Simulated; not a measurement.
# Cu2Si2Yb, HSE06: a self-consistent calculation at fixed positions

Program: an electronic-structure code (development build), plane waves with its own PAW datasets. The cell is a known structure type with other elements put in, at an estimated volume. It was generated, and needn't be a real material.

## Input

Lengths are in Å, energies in eV and positions fractional. Keys for the starting density, mixing and convergence are left out.

```yaml
crystal:
  lattice:
    - [0.0, 3.969519, 0.0]
    - [3.969519, 0.0, 0.0]
    - [1.98476, 1.98476, -4.841287]
  atoms:
    - { symbol: Cu, position: [0.75, 0.25, 0.5] }
    - { symbol: Cu, position: [0.25, 0.75, 0.5] }
    - { symbol: Si, position: [0.375, 0.375, 0.25] }
    - { symbol: Si, position: [0.625, 0.625, 0.75] }
    - { symbol: Yb, position: [0.0, 0.0, 0.0] }
kpoints:
  mp_grid: { grid: [3, 3, 2], shift: [0, 0, 0] }
magnetization:
  spin_polarized: false
scf:
  occupations: { method: fermi_dirac, width: 0.0609 }
hamiltonian:
  pseudopotentials: { kind: paw }
  xc: hse06
basis:
  ecutwfc: 420
```

## Result

The hybrid ran on the mesh above. Its free energy and density were then corrected to a 5×5×4 mesh, by adding the change that a PBE run showed between the two meshes.

- Free energy: -28316.7773 eV per cell, -5663.3555 eV per atom (its zero depends on the PAW datasets)
- Valence electrons: 70
- k-points at the start of the run: 8
- Spin: not polarised

Electrons near each atom are the smooth valence density's integral over a sphere (radii in Å: Cu 1.40, Si 1.40, Yb 1.40). The spheres may overlap, only waves up to 11 Å⁻¹ are summed, and the values aren't ionic charges.

| Atom | Electrons |
|---|---|
| Cu 1 | 18.98 |
| Cu 2 | 18.98 |
| Si 3 | 3.65 |
| Si 4 | 3.65 |
| Yb 5 | 22.20 |

Long-wave Fourier components of the smooth valence density, as its integral over the cell times exp(-iG·r), in electrons:

| h k l | d, Å | Re | Im |
|---|---|---|---|
| 0 0 1 | 4.841 | -13.7 | 0.00 |
| 0 1 0 | 3.673 | 15.9 | 0.00 |
| 0 1 1 | 3.673 | 15.9 | 0.00 |
| 1 0 0 | 3.673 | 15.9 | 0.00 |
| 1 0 1 | 3.673 | 15.9 | 0.00 |
| 1 1 1 | 2.807 | -10.7 | 0.00 |
| 1 -1 0 | 2.807 | -10.7 | 0.00 |
| 0 1 2 | 2.504 | 15.4 | 0.00 |
| 0 1 -1 | 2.504 | 15.4 | 0.00 |
| 1 0 2 | 2.504 | 15.4 | 0.00 |
| 1 0 -1 | 2.504 | 15.4 | 0.00 |
| 1 1 0 | 2.428 | 40.4 | 0.00 |
| 1 1 2 | 2.428 | 40.4 | 0.00 |
| 1 -1 1 | 2.428 | 40.4 | 0.00 |

This state isn't known to be the ground state.
